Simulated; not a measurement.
# Ge8Li4Ca4, PBE: a self-consistent calculation at fixed positions

Program: an electronic-structure code (development build), plane waves with its own PAW datasets. The cell is a known structure type with other elements put in, at an estimated volume. It was generated, and needn't be a real material.

## Input

Lengths are in Å, energies in eV and positions fractional. Keys for the starting density, mixing and convergence are left out.

```yaml
crystal:
  lattice:
    - [8.117078, 0.0, 0.0]
    - [0.0, 3.865275, 0.0]
    - [0.0, 0.0, 10.873629]
  atoms:
    - { symbol: Ge, position: [0.23, 0.25, 0.431] }
    - { symbol: Ge, position: [0.27, 0.75, 0.931] }
    - { symbol: Ge, position: [0.73, 0.25, 0.069] }
    - { symbol: Ge, position: [0.77, 0.75, 0.569] }
    - { symbol: Li, position: [0.998, 0.25, 0.613] }
    - { symbol: Li, position: [0.502, 0.75, 0.113] }
    - { symbol: Li, position: [0.498, 0.25, 0.887] }
    - { symbol: Li, position: [0.002, 0.75, 0.387] }
    - { symbol: Ge, position: [0.664, 0.25, 0.674] }
    - { symbol: Ge, position: [0.836, 0.75, 0.174] }
    - { symbol: Ge, position: [0.164, 0.25, 0.826] }
    - { symbol: Ge, position: [0.336, 0.75, 0.326] }
    - { symbol: Ca, position: [0.135, 0.25, 0.136] }
    - { symbol: Ca, position: [0.365, 0.75, 0.636] }
    - { symbol: Ca, position: [0.635, 0.25, 0.364] }
    - { symbol: Ca, position: [0.865, 0.75, 0.864] }
kpoints:
  mp_grid: { grid: [3, 5, 2], shift: [0.0, 0.0, 0.5] }
magnetization:
  spin_polarized: false
scf:
  occupations: { method: fermi_dirac, width: 0.0748 }
  lower_state_search: "off"
hamiltonian:
  pseudopotentials: { kind: paw }
  xc: pbe
basis:
  ecutwfc: 420
```

## Result

- Free energy: -42453.9389 eV per cell, -2653.3712 eV per atom (its zero depends on the PAW datasets)
- Energy extrapolated to zero smearing: -42453.8932 eV per cell
- Valence electrons: 164
- k-points at the start of the run: 6
- Spin: not polarised

Electrons near each atom are the smooth valence density's integral over a sphere (radii in Å: Ge 1.40, Li 1.40, Ca 1.40). The spheres may overlap, only waves up to 11 Å⁻¹ are summed, and the values aren't ionic charges.

| Atom | Electrons |
|---|---|
| Ge 1 | 13.09 |
| Ge 2 | 13.09 |
| Ge 3 | 13.09 |
| Ge 4 | 13.09 |
| Li 5 | 2.75 |
| Li 6 | 2.75 |
| Li 7 | 2.75 |
| Li 8 | 2.75 |
| Ge 9 | 13.11 |
| Ge 10 | 13.11 |
| Ge 11 | 13.11 |
| Ge 12 | 13.11 |
| Ca 13 | 8.43 |
| Ca 14 | 8.43 |
| Ca 15 | 8.43 |
| Ca 16 | 8.43 |

Long-wave Fourier components of the smooth valence density, as its integral over the cell times exp(-iG·r), in electrons:

| h k l | d, Å | Re | Im |
|---|---|---|---|
| 1 0 1 | 6.505 | 13.2 | 0.00 |
| 1 0 -1 | 6.505 | 13.2 | 0.00 |
| 0 0 2 | 5.437 | 0.51 | 0.00 |
| 1 0 2 | 4.517 | 46.2 | 0.00 |
| 1 0 -2 | 4.517 | -46.2 | 0.00 |
| 2 0 0 | 4.059 | -59.2 | 0.00 |
| 2 0 1 | 3.802 | 9.50 | 0.00 |
| 2 0 -1 | 3.802 | -9.50 | 0.00 |
| 0 1 1 | 3.642 | 6.33 | 0.00 |
| 0 1 -1 | 3.642 | -6.33 | 0.00 |
| 1 1 1 | 3.323 | 9.04 | 0.00 |
| 1 1 -1 | 3.323 | 9.04 | 0.00 |
| 1 -1 1 | 3.323 | -9.04 | 0.00 |
| 1 -1 -1 | 3.323 | -9.04 | 0.00 |

This state isn't known to be the ground state.
